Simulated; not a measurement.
# O8Cr2K4, revPBE: a self-consistent calculation at fixed positions

Program: an electronic-structure code (development build), plane waves with its own PAW datasets. The cell is a known structure type with other elements put in, at an estimated volume. It was generated, and needn't be a real material.

## Input

Lengths are in Å, energies in eV and positions fractional. Keys for the starting density, mixing and convergence are left out.

```yaml
crystal:
  lattice:
    - [0.0, 6.034357, 0.0]
    - [6.123316, -3.017179, 0.0]
    - [3.271047, 0.0, -6.718548]
  atoms:
    - { symbol: O, position: [0.336, 0.672, 0.623] }
    - { symbol: O, position: [0.664, 0.328, 0.377] }
    - { symbol: Cr, position: [0.1755, 0.351, 0.7725] }
    - { symbol: Cr, position: [0.8245, 0.649, 0.2275] }
    - { symbol: O, position: [0.084, 0.168, 0.649] }
    - { symbol: O, position: [0.916, 0.832, 0.351] }
    - { symbol: O, position: [0.38, 0.282, 0.926] }
    - { symbol: O, position: [0.098, 0.718, 0.074] }
    - { symbol: O, position: [0.62, 0.718, 0.074] }
    - { symbol: O, position: [0.902, 0.282, 0.926] }
    - { symbol: K, position: [0.846, 0.692, 0.741] }
    - { symbol: K, position: [0.154, 0.308, 0.259] }
    - { symbol: K, position: [0.51, 0.02, 0.765] }
    - { symbol: K, position: [0.49, 0.98, 0.235] }
kpoints:
  mp_grid: { grid: [4, 3, 3], shift: [0.0, 0.5, 0.5] }
magnetization:
  spin_polarized: false
scf:
  occupations: { method: fermi_dirac }
  lower_state_search: "off"
hamiltonian:
  pseudopotentials: { kind: paw }
  xc: revpbe
total_charge: -1
basis:
  ecutwfc: 420
```

## Result

- Free energy: -17477.0366 eV per cell, -1248.3598 eV per atom (its zero depends on the PAW datasets)
- Energy extrapolated to zero smearing: -17476.8996 eV per cell
- Valence electrons: 113
- k-points at the start of the run: 19
- Spin: not polarised

Electrons near each atom are the smooth valence density's integral over a sphere (radii in Å: O 0.95, Cr 1.40, K 1.40). The spheres may overlap, only waves up to 11 Å⁻¹ are summed, and the values aren't ionic charges.

| Atom | Electrons |
|---|---|
| O 1 | 5.61 |
| O 2 | 5.61 |
| Cr 3 | 15.25 |
| Cr 4 | 15.25 |
| O 5 | 5.64 |
| O 6 | 5.64 |
| O 7 | 5.61 |
| O 8 | 5.61 |
| O 9 | 5.61 |
| O 10 | 5.61 |
| K 11 | 7.88 |
| K 12 | 7.88 |
| K 13 | 7.88 |
| K 14 | 7.88 |

Long-wave Fourier components of the smooth valence density, as its integral over the cell times exp(-iG·r), in electrons:

| h k l | d, Å | Re | Im |
|---|---|---|---|
| 0 0 1 | 6.718 | 9.74 | 0.00 |
| 0 1 1 | 5.636 | 14.4 | 0.00 |
| 0 1 0 | 5.505 | -9.24 | 0.00 |
| 1 -1 0 | 5.292 | 9.41 | 0.00 |
| 1 0 0 | 5.292 | 9.41 | 0.00 |
| 1 0 1 | 4.661 | 18.6 | 0.00 |
| 1 -1 -1 | 4.661 | 18.6 | 0.00 |
| 1 0 -1 | 3.788 | -19.3 | 0.00 |
| 1 -1 1 | 3.788 | -19.3 | 0.00 |
| 0 1 2 | 3.669 | 22.8 | 0.00 |
| 0 1 -1 | 3.562 | -19.7 | 0.00 |
| 1 1 1 | 3.364 | -10.6 | 0.00 |
| 1 -2 -1 | 3.364 | -10.6 | 0.00 |
| 0 0 2 | 3.359 | -31.9 | 0.00 |

This state isn't known to be the ground state.
